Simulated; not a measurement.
# W2O4, PBE +U with spin-orbit coupling: a self-consistent calculation at fixed positions

Program: an electronic-structure code (development build), plane waves with its own PAW datasets. The cell is a known structure type with other elements put in, at an estimated volume. It was generated, and needn't be a real material.

## Input

Lengths are in Å, energies in eV and positions fractional. Keys for the starting density, mixing and convergence are left out.

```yaml
crystal:
  lattice:
    - [0.0, 3.897176, 0.0]
    - [3.897176, 0.0, 0.0]
    - [1.948588, 1.948588, -4.899328]
  atoms:
    - { symbol: W, position: [0.0, 0.0, 0.0], spin: 1, spin_axis: [-0.18297, 0.20191, 0.96216] }
    - { symbol: W, position: [0.75, 0.25, 0.5], spin: 1, spin_axis: [-0.18297, 0.20191, 0.96216] }
    - { symbol: O, position: [0.2081, 0.2081, 0.5838] }
    - { symbol: O, position: [0.9581, 0.4581, 0.0838] }
    - { symbol: O, position: [0.5419, 0.0419, 0.9162] }
    - { symbol: O, position: [0.7919, 0.7919, 0.4162] }
kpoints:
  mp_grid: { grid: [5, 5, 4], shift: [0.5, 0.5, 0.5] }
magnetization:
  noncollinear: true
  spin_orbit: true
scf:
  occupations: { method: gaussian, width: 0.2243 }
hamiltonian:
  pseudopotentials: { kind: paw_fr }
  xc: pbe
  hubbard:
    projectors: all-electron-ortho-atomic
    sites: [{ species: W, l: d, u_eff: 2.54 }]
basis:
  ecutwfc: 420
```

## Result

- Free energy: -23082.9268 eV per cell, -3847.1545 eV per atom (its zero depends on the PAW datasets)
- Energy extrapolated to zero smearing: -23082.9166 eV per cell
- Valence electrons: 52
- k-points at the start of the run: 50
- Spin: spinor wavefunctions
- Total spin moment of the cell: about (-2.6, 2.6, 0.0) μB

Electrons near each atom are the smooth valence density's integral over a sphere (radii in Å: W 1.40, O 0.95). The spheres may overlap, only waves up to 11 Å⁻¹ are summed, and the values aren't ionic charges. The spin moments are the program's own, under a smooth weight round each atom that overlaps its neighbours', so an atom can show some of a neighbour's spin and they needn't add up to the total.

| Atom | Electrons | Spin moment (x, y, z), μB |
|---|---|---|
| W 1 | 13.02 | -0.90, 0.90, 0.00 |
| W 2 | 13.02 | -0.90, 0.90, 0.00 |
| O 3 | 5.86 | -0.23, 0.23, 0.00 |
| O 4 | 5.86 | -0.23, 0.23, 0.00 |
| O 5 | 5.86 | -0.23, 0.23, 0.00 |
| O 6 | 5.86 | -0.23, 0.23, 0.00 |

Eigenvalues of the Hubbard occupation matrices (spin and orbital together):

- W 1 5d: 0.16 0.16 0.19 0.29 0.30 0.34 0.35 0.44 0.90 0.94
- W 2 5d: 0.16 0.16 0.19 0.29 0.30 0.34 0.35 0.44 0.90 0.94

Long-wave Fourier components of the smooth valence density, as its integral over the cell times exp(-iG·r), in electrons:

| h k l | d, Å | Re | Im |
|---|---|---|---|
| 0 1 0 | 3.621 | 11.2 | -11.2 |
| 0 1 1 | 3.621 | 11.2 | 11.2 |
| 1 0 0 | 3.621 | 11.2 | 11.2 |
| 1 0 1 | 3.621 | 11.2 | -11.2 |
| 0 1 2 | 2.503 | 0.20 | -0.20 |
| 0 1 -1 | 2.503 | 0.20 | 0.20 |
| 1 0 2 | 2.503 | 0.20 | 0.20 |
| 1 0 -1 | 2.503 | 0.20 | -0.20 |
| 0 0 2 | 2.450 | 18.8 | 0.00 |
| 1 1 0 | 2.402 | -1.99 | 0.00 |
| 1 1 2 | 2.402 | -1.99 | 0.00 |
| 1 -1 1 | 2.402 | -2.04 | 0.00 |
| 1 -1 -1 | 2.402 | -2.04 | 0.00 |
| 0 2 1 | 1.949 | 19.5 | 0.00 |

This state isn't known to be the ground state.
